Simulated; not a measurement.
# Rb3Cl9Mn3, a composed functional: a self-consistent calculation at fixed positions

Program: an electronic-structure code (development build), plane waves with its own PAW datasets. The cell is a known structure type with other elements put in, then strained and with its atoms displaced. It was generated, and needn't be a real material.

## Input

Lengths are in Å, energies in eV and positions fractional. Keys for the starting density, mixing and convergence are left out.

```yaml
crystal:
  lattice:
    - [3.490072, 5.93315, -0.212996]
    - [-3.451417, 5.910833, -0.189923]
    - [-0.041705, -4.238558, 8.981211]
  atoms:
    - { symbol: Rb, position: [0.216213, 0.221449, 0.65054] }
    - { symbol: Rb, position: [0.787734, 0.776012, 0.346681] }
    - { symbol: Cl, position: [0.712549, 0.252609, 0.666501] }
    - { symbol: Cl, position: [0.71202, 0.711563, 0.672568] }
    - { symbol: Cl, position: [0.240579, 0.720668, 0.673225] }
    - { symbol: Cl, position: [0.280119, 0.745766, 0.326863] }
    - { symbol: Cl, position: [0.749231, 0.295882, 0.328556] }
    - { symbol: Cl, position: [0.276542, 0.284468, 0.335084] }
    - { symbol: Rb, position: [0.990622, 0.99955, 0.994925] }
    - { symbol: Mn, position: [0.392084, 0.374281, 0.151088] }
    - { symbol: Mn, position: [0.631032, 0.620479, 0.848612] }
    - { symbol: Mn, position: [0.487108, 0.516812, 0.503764] }
    - { symbol: Cl, position: [0.516027, 0.505794, 0.001476] }
    - { symbol: Cl, position: [0.003973, 0.491799, 0.996979] }
    - { symbol: Cl, position: [0.505374, 0.005644, 0.00813] }
kpoints:
  mp_grid: { grid: [3, 3, 2], shift: [0.5, 0.5, 0.0] }
magnetization:
  spin_polarized: false
scf:
  occupations: { method: fermi_dirac }
  lower_state_search: "off"
hamiltonian:
  pseudopotentials: { kind: paw }
  xc: { exchange: pbe, correlation: pbe }
basis:
  ecutwfc: 420
```

## Result

- Free energy: -31229.1841 eV per cell, -2081.9456 eV per atom (its zero depends on the PAW datasets)
- Energy extrapolated to zero smearing: -31228.8670 eV per cell
- Valence electrons: 135
- k-points at the start of the run: 10
- Spin: not polarised

Electrons near each atom are the smooth valence density's integral over a sphere (radii in Å: Rb 1.40, Cl 1.28, Mn 1.40). The spheres may overlap, only waves up to 11 Å⁻¹ are summed, and the values aren't ionic charges.

| Atom | Electrons |
|---|---|
| Rb 1 | 7.45 |
| Rb 2 | 7.45 |
| Cl 3 | 6.25 |
| Cl 4 | 6.29 |
| Cl 5 | 6.24 |
| Cl 6 | 6.26 |
| Cl 7 | 6.25 |
| Cl 8 | 6.23 |
| Rb 9 | 7.45 |
| Mn 10 | 14.41 |
| Mn 11 | 14.42 |
| Mn 12 | 14.54 |
| Cl 13 | 6.23 |
| Cl 14 | 6.29 |
| Cl 15 | 6.30 |

Long-wave Fourier components of the smooth valence density, as the integral over the cell of the density times exp(-iG·r), in electrons:

| h k l | d, Å | Re | Im |
|---|---|---|---|
| 0 0 1 | 8.832 | 1.87 | 0.29 |
| 1 1 -1 | 5.854 | -35.5 | 0.72 |
| 1 0 0 | 5.805 | -33.0 | 1.20 |
| 0 1 0 | 5.789 | -34.5 | 0.92 |
| 1 0 -1 | 5.550 | 16.6 | 2.07 |
| 0 1 -1 | 5.502 | 18.1 | -1.10 |
| 1 1 0 | 5.269 | 14.6 | -0.86 |
| 1 1 -2 | 4.565 | -8.73 | 1.80 |
| 0 0 2 | 4.416 | 5.14 | -0.60 |
| 0 1 1 | 4.373 | -8.85 | -1.47 |
| 1 0 1 | 4.363 | -9.41 | 3.74 |
| 1 0 -2 | 4.052 | 13.4 | -3.80 |
| 0 1 -2 | 4.020 | 14.8 | 0.48 |
| 1 1 1 | 3.821 | 13.0 | -0.23 |

This state isn't known to be the ground state. Spin polarisation was switched off, and a magnetic state may lie much lower.
